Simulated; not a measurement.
# S4Ho2Rb2, PBE +U: a self-consistent calculation at fixed positions

Program: an electronic-structure code (development build), plane waves with its own PAW datasets. The cell is a known structure type with other elements put in, at an estimated volume. It was generated, and needn't be a real material.

## Input

Lengths are in Å, energies in eV and positions fractional. Keys for the starting density, mixing and convergence are left out.

```yaml
crystal:
  lattice:
    - [2.04687167, 3.54528378, 0.0]
    - [-2.04687167, 3.54528378, 0.0]
    - [-4.09374334, 2.36351515, 15.41716782]
  atoms:
    - { symbol: S, position: [0.23239, 0.53522, 0.348585] }
    - { symbol: S, position: [0.23239, 0.53522, 0.848585] }
    - { symbol: S, position: [0.76761, 0.46478, 0.151415] }
    - { symbol: S, position: [0.76761, 0.46478, 0.651415] }
    - { symbol: Ho, position: [0.5, 0.0, 0.25], spin: 4.0 }
    - { symbol: Ho, position: [0.5, 0.0, 0.75], spin: 4.0 }
    - { symbol: Rb, position: [0.0, 0.0, 0.0] }
    - { symbol: Rb, position: [0.0, 0.0, 0.5] }
kpoints:
  mp_grid: { grid: [5, 5, 2], shift: [0.0, 0.0, 0.0] }
magnetization:
  spin_polarized: true
scf:
  occupations: { method: fermi_dirac }
hamiltonian:
  pseudopotentials: { kind: paw }
  xc: pbe
  hubbard: { projectors: atomic, sites: [{ species: Ho, l: f, u_eff: 3.15 }] }
basis:
  ecutwfc: 420
```

## Result

- Free energy: -32795.1703 eV per cell, -4099.3963 eV per atom (its zero depends on the PAW datasets)
- Energy extrapolated to zero smearing: -32795.1680 eV per cell
- Valence electrons: 84
- k-points at the start of the run: 26 (the crystal's symmetry wasn't imposed)
- Spin: collinear
- Total spin moment of the cell: about 8.0 μB

Electrons near each atom are the smooth valence density's integral over a sphere (radii in Å: S 1.32, Ho 1.40, Rb 1.40). The spheres may overlap, only waves up to 11 Å⁻¹ are summed, and the values aren't ionic charges. The spin moments are the program's own, from other spheres that don't overlap.

| Atom | Electrons | Spin moment, μB |
|---|---|---|
| S 1 | 5.36 | 0.01 |
| S 2 | 5.36 | 0.01 |
| S 3 | 5.36 | 0.01 |
| S 4 | 5.36 | 0.01 |
| Ho 5 | 18.66 | 3.94 |
| Ho 6 | 18.66 | 3.94 |
| Rb 7 | 7.48 | 0.00 |
| Rb 8 | 7.48 | 0.00 |

Long-wave Fourier components of the smooth valence density, as its integral over the cell times exp(-iG·r), in electrons:

| h k l | d, Å | Re | Im |
|---|---|---|---|
| 0 0 2 | 7.709 | -30.0 | 0.00 |
| 0 0 4 | 3.854 | 29.7 | 0.00 |
| 0 1 2 | 3.504 | -17.9 | 0.00 |
| 1 0 0 | 3.504 | -17.9 | 0.00 |
| 1 1 0 | 3.504 | -17.9 | 0.00 |
| 0 1 0 | 3.389 | 25.8 | 0.00 |
| 1 0 -2 | 3.389 | 25.8 | 0.00 |
| 1 1 2 | 3.389 | 25.8 | 0.00 |
| 1 1 -2 | 3.022 | 45.2 | 0.00 |
| 0 1 4 | 3.022 | 45.2 | 0.00 |
| 1 0 2 | 3.022 | 45.2 | 0.00 |
| 0 1 -2 | 2.814 | -12.9 | 0.00 |
| 1 0 -4 | 2.814 | -12.9 | 0.00 |
| 1 1 4 | 2.814 | -12.9 | 0.00 |

This state isn't known to be the ground state. An open f shell has many self-consistent states, and a run often ends in a higher one.
